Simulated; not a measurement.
# K2NaF6Mo, a composed functional: a self-consistent calculation at fixed positions

Program: an electronic-structure code (development build), plane waves with its own PAW datasets. The cell is strained, with displaced atoms. It was generated, and needn't be a real material.

## Input

Lengths are in Å, energies in eV and positions fractional. Keys for the starting density, mixing and convergence are left out.

```yaml
crystal:
  lattice:
    - [-0.044855, 4.516803, 4.340472]
    - [4.336158, 0.117188, 4.178429]
    - [4.350656, 4.369258, 0.10269]
  atoms:
    - { symbol: K, position: [0.250965, 0.248414, 0.238659] }
    - { symbol: K, position: [0.740953, 0.710184, 0.728088] }
    - { symbol: Na, position: [0.460825, 0.505635, 0.506205] }
    - { symbol: F, position: [0.740827, 0.245543, 0.247235] }
    - { symbol: F, position: [0.24537, 0.738756, 0.246756] }
    - { symbol: F, position: [0.229752, 0.754289, 0.781847] }
    - { symbol: F, position: [0.820032, 0.228465, 0.709517] }
    - { symbol: F, position: [0.209606, 0.239854, 0.798291] }
    - { symbol: F, position: [0.759314, 0.747966, 0.23729] }
    - { symbol: Mo, position: [0.964642, 0.995417, 0.045434] }
kpoints:
  mp_grid: { grid: [4, 4, 4], shift: [0.0, 0.0, 0.0] }
magnetization:
  spin_polarized: false
scf:
  occupations: { method: fermi_dirac, width: 0.121 }
  lower_state_search: "off"
hamiltonian:
  pseudopotentials: { kind: paw }
  xc: { exchange: r2scan, correlation: pbesol }
basis:
  ecutwfc: 500
```

## Result

- Free energy: -14433.8975 eV per cell, -1443.3898 eV per atom (its zero depends on the PAW datasets)
- Energy extrapolated to zero smearing: -14433.6793 eV per cell
- Valence electrons: 83
- k-points at the start of the run: 36
- Spin: not polarised

Electrons near each atom are the smooth valence density's integral over a sphere (radii in Å: K 1.40, Na 1.40, F 0.96, Mo 1.40). The spheres may overlap, only waves up to 11 Å⁻¹ are summed, and the values aren't ionic charges.

| Atom | Electrons |
|---|---|
| K 1 | 7.80 |
| K 2 | 7.81 |
| Na 3 | 8.51 |
| F 4 | 6.78 |
| F 5 | 6.75 |
| F 6 | 6.73 |
| F 7 | 6.73 |
| F 8 | 6.76 |
| F 9 | 6.79 |
| Mo 10 | 12.76 |

Long-wave Fourier components of the smooth valence density, as the integral over the cell of the density times exp(-iG·r), in electrons:

| h k l | d, Å | Re | Im |
|---|---|---|---|
| 1 0 0 | 5.122 | 8.12 | 0.01 |
| 1 1 1 | 5.052 | 7.92 | -0.99 |
| 0 0 1 | 4.892 | 4.38 | -3.26 |
| 0 1 0 | 4.868 | 2.35 | 0.42 |
| 1 0 1 | 4.378 | 17.2 | -0.09 |
| 0 1 1 | 4.365 | 16.9 | -2.89 |
| 1 1 0 | 4.202 | 17.1 | 0.27 |
| 2 1 1 | 3.129 | 13.4 | 8.69 |
| 1 -1 0 | 3.101 | 14.0 | 5.29 |
| 1 1 2 | 3.082 | 12.4 | 0.11 |
| 1 0 -1 | 3.048 | 12.2 | -2.89 |
| 1 2 1 | 3.007 | 12.2 | 5.36 |
| 0 1 -1 | 2.942 | 13.0 | 2.38 |
| 2 0 1 | 2.684 | -0.80 | -0.57 |

This state isn't known to be the ground state.
